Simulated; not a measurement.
# Ir3Hf, r2SCAN: a self-consistent calculation at fixed positions

Program: an electronic-structure code (development build), plane waves with its own PAW datasets. The cell is strained, with displaced atoms. It was generated, and needn't be a real material.

## Input

Lengths are in Å, energies in eV and positions fractional. Keys for the starting density, mixing and convergence are left out.

```yaml
crystal:
  lattice:
    - [3.90899, 0.035795, -0.038948]
    - [0.035795, 3.920432, -0.004791]
    - [-0.038948, -0.004791, 3.847063]
  atoms:
    - { symbol: Ir, position: [0.997875, 0.489069, 0.482201] }
    - { symbol: Ir, position: [0.45773, 0.969056, 0.532133] }
    - { symbol: Ir, position: [0.510471, 0.510255, 0.042546] }
    - { symbol: Hf, position: [0.973208, 0.002323, 0.955643] }
kpoints:
  mp_grid: { grid: [5, 5, 5], shift: [0.5, 0.5, 0.5] }
magnetization:
  spin_polarized: false
scf:
  occupations: { method: fermi_dirac }
  lower_state_search: "off"
hamiltonian:
  pseudopotentials: { kind: paw }
  xc: r2scan
basis:
  ecutwfc: 500
```

## Result

- Free energy: -51581.6395 eV per cell, -12895.4099 eV per atom (its zero depends on the PAW datasets)
- Energy extrapolated to zero smearing: -51581.5985 eV per cell
- Valence electrons: 77
- k-points at the start of the run: 63
- Spin: not polarised

Electrons near each atom are the smooth valence density's integral over a sphere (radii in Å: Ir 1.40, Hf 1.40). The spheres may overlap, only waves up to 11 Å⁻¹ are summed, and the values aren't ionic charges.

| Atom | Electrons |
|---|---|
| Ir 1 | 16.36 |
| Ir 2 | 16.39 |
| Ir 3 | 16.35 |
| Hf 4 | 24.53 |

Long-wave Fourier components of the smooth valence density, as its integral over the cell times exp(-iG·r), in electrons:

| h k l | d, Å | Re | Im |
|---|---|---|---|
| 0 1 0 | 3.920 | 7.75 | 2.03 |
| 1 0 0 | 3.908 | 8.07 | 1.14 |
| 0 0 1 | 3.846 | 7.00 | 3.43 |
| 1 1 0 | 2.793 | 8.03 | -3.56 |
| 1 0 -1 | 2.769 | 6.43 | 1.40 |
| 0 1 -1 | 2.748 | 7.46 | -10.5 |
| 1 -1 0 | 2.743 | 7.02 | 2.82 |
| 0 1 1 | 2.743 | 7.05 | 8.98 |
| 1 0 1 | 2.714 | 6.20 | 9.44 |
| 1 1 -1 | 2.277 | 33.4 | 3.35 |
| 1 -1 -1 | 2.247 | 33.8 | 1.22 |
| 1 1 1 | 2.243 | 32.2 | 6.17 |
| 1 -1 1 | 2.220 | 32.2 | 3.74 |
| 0 2 0 | 1.960 | 27.7 | 1.80 |

This state isn't known to be the ground state.
